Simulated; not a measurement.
# AgTe3, a composed functional: a self-consistent calculation at fixed positions

Program: an electronic-structure code (development build), plane waves with its own PAW datasets. The cell matches entry 1509559 of the Crystallography Open Database, at 0.981 times its volume per atom.

## Input

Lengths are in Å, energies in eV and positions fractional. Keys for the starting density, mixing and convergence are left out.

```yaml
crystal:
  lattice:
    - [4.29549086, 2.48000624, 1.74634932]
    - [-4.29549086, 2.48000624, 1.74634932]
    - [0.0, -4.96000255, 1.74634932]
  atoms:
    - { symbol: Ag, position: [0.0, 0.0, 0.0] }
    - { symbol: Te, position: [0.5085, 0.0069, 0.5085] }
    - { symbol: Te, position: [0.5085, 0.5085, 0.0069] }
    - { symbol: Te, position: [0.0069, 0.5085, 0.5085] }
kpoints:
  mp_grid: { grid: [4, 4, 4], shift: [0.0, 0.0, 0.0] }
magnetization:
  spin_polarized: false
scf:
  occupations: { method: fermi_dirac }
  lower_state_search: "off"
hamiltonian:
  pseudopotentials: { kind: paw }
  xc:
    exchange: { pbe: { weight: 1.0, kappa: 0.696, mu: 0.1212 } }
    correlation: pbe
basis:
  ecutwfc: 420
```

## Result

- Free energy: -28176.6419 eV per cell, -7044.1605 eV per atom (its zero depends on the PAW datasets)
- Energy extrapolated to zero smearing: -28176.6167 eV per cell
- Valence electrons: 67
- k-points at the start of the run: 13
- Spin: not polarised

Electrons near each atom are the smooth valence density's integral over a sphere (radii in Å: Ag 1.40, Te 1.40). The spheres may overlap, only waves up to 11 Å⁻¹ are summed, and the values aren't ionic charges.

| Atom | Electrons |
|---|---|
| Ag 1 | 17.92 |
| Te 2 | 14.01 |
| Te 3 | 14.01 |
| Te 4 | 14.01 |

Long-wave Fourier components of the smooth valence density, as the integral over the cell of the density times exp(-iG·r), in electrons:

| h k l | d, Å | Re | Im |
|---|---|---|---|
| 0 1 -1 | 4.295 | 3.42 | 0.00 |
| 1 0 -1 | 4.295 | 3.42 | 0.00 |
| 1 -1 0 | 4.295 | 3.42 | 0.00 |
| 0 1 0 | 4.284 | 3.44 | 0.76 |
| 1 0 0 | 4.284 | 3.44 | 0.76 |
| 0 0 1 | 4.284 | 3.44 | 0.76 |
| 1 1 -1 | 3.033 | 40.9 | -1.41 |
| 1 -1 1 | 3.033 | 40.9 | -1.41 |
| 1 -1 -1 | 3.033 | 40.9 | 1.41 |
| 1 1 -2 | 2.480 | 2.93 | -0.31 |
| 1 -2 1 | 2.480 | 2.93 | -0.31 |
| 2 -1 -1 | 2.480 | 2.93 | 0.31 |
| 0 1 -2 | 2.478 | 2.93 | -0.19 |
| 0 2 -1 | 2.478 | 2.93 | 0.19 |

This state isn't known to be the ground state.
